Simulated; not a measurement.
# SmCuGa3, PBE: a self-consistent calculation at fixed positions

Program: an electronic-structure code (development build), plane waves with its own PAW datasets. The cell is strained, with displaced atoms. It was generated, and needn't be a real material.

## Input

Lengths are in Å, energies in eV and positions fractional. Keys for the starting density, mixing and convergence are left out.

```yaml
crystal:
  lattice:
    - [-0.048638, 4.195567, 0.040354]
    - [4.193432, -0.048638, -0.002505]
    - [2.075587, 2.022065, -5.291267]
  atoms:
    - { symbol: Sm, position: [0.197026, 0.157851, 0.719377], spin: 5.0 }
    - { symbol: Cu, position: [0.505738, 0.521999, 0.955317], spin: 1.0 }
    - { symbol: Ga, position: [0.861838, 0.401814, 0.220462], spin: 0.0 }
    - { symbol: Ga, position: [0.42391, 0.907431, 0.195768], spin: 0.0 }
    - { symbol: Ga, position: [0.770064, 0.726482, 0.492402], spin: 0.0 }
kpoints:
  mp_grid: { grid: [5, 5, 4], shift: [0.0, 0.0, 0.0] }
magnetization:
  spin_polarized: true
scf:
  occupations: { method: fermi_dirac }
hamiltonian:
  pseudopotentials: { kind: paw }
  xc: pbe
basis:
  ecutwfc: 420
```

## Result

- Free energy: -26220.8043 eV per cell, -5244.1609 eV per atom (its zero depends on the PAW datasets)
- Energy extrapolated to zero smearing: -26220.6650 eV per cell
- Valence electrons: 74
- k-points at the start of the run: 51
- Spin: collinear
- Total spin moment of the cell: about 5.7 μB

Electrons near each atom are the smooth valence density's integral over a sphere (radii in Å: Sm 1.40, Cu 1.40, Ga 1.40). The spheres may overlap, only waves up to 11 Å⁻¹ are summed, and the values aren't ionic charges. The spin moments are the program's own, from other spheres that don't overlap.

| Atom | Electrons | Spin moment, μB |
|---|---|---|
| Sm 1 | 13.71 | 5.51 |
| Cu 2 | 18.78 | 0.00 |
| Ga 3 | 12.21 | -0.01 |
| Ga 4 | 12.19 | -0.01 |
| Ga 5 | 12.31 | -0.01 |

Long-wave Fourier components of the smooth valence density, as its integral over the cell times exp(-iG·r), in electrons:

| h k l | d, Å | Re | Im |
|---|---|---|---|
| 0 0 1 | 5.309 | 8.74 | -5.08 |
| 1 0 0 | 3.927 | -13.8 | 3.73 |
| 0 1 1 | 3.901 | -5.41 | -3.97 |
| 0 1 0 | 3.898 | -11.4 | 3.10 |
| 1 0 1 | 3.875 | -5.69 | -6.87 |
| 1 -1 0 | 3.000 | 13.8 | -4.43 |
| 1 1 1 | 2.931 | 13.0 | -1.03 |
| 1 0 -1 | 2.731 | -26.8 | -7.12 |
| 0 1 2 | 2.706 | -19.0 | 6.08 |
| 0 1 -1 | 2.704 | -17.5 | -5.32 |
| 1 0 2 | 2.680 | -16.1 | 7.21 |
| 0 0 2 | 2.655 | -1.49 | -3.15 |
| 1 -1 -1 | 2.628 | -0.86 | -22.6 |
| 1 -1 1 | 2.596 | -0.70 | 30.0 |

This state isn't known to be the ground state. An open f shell has many self-consistent states, and a run often ends in a higher one.
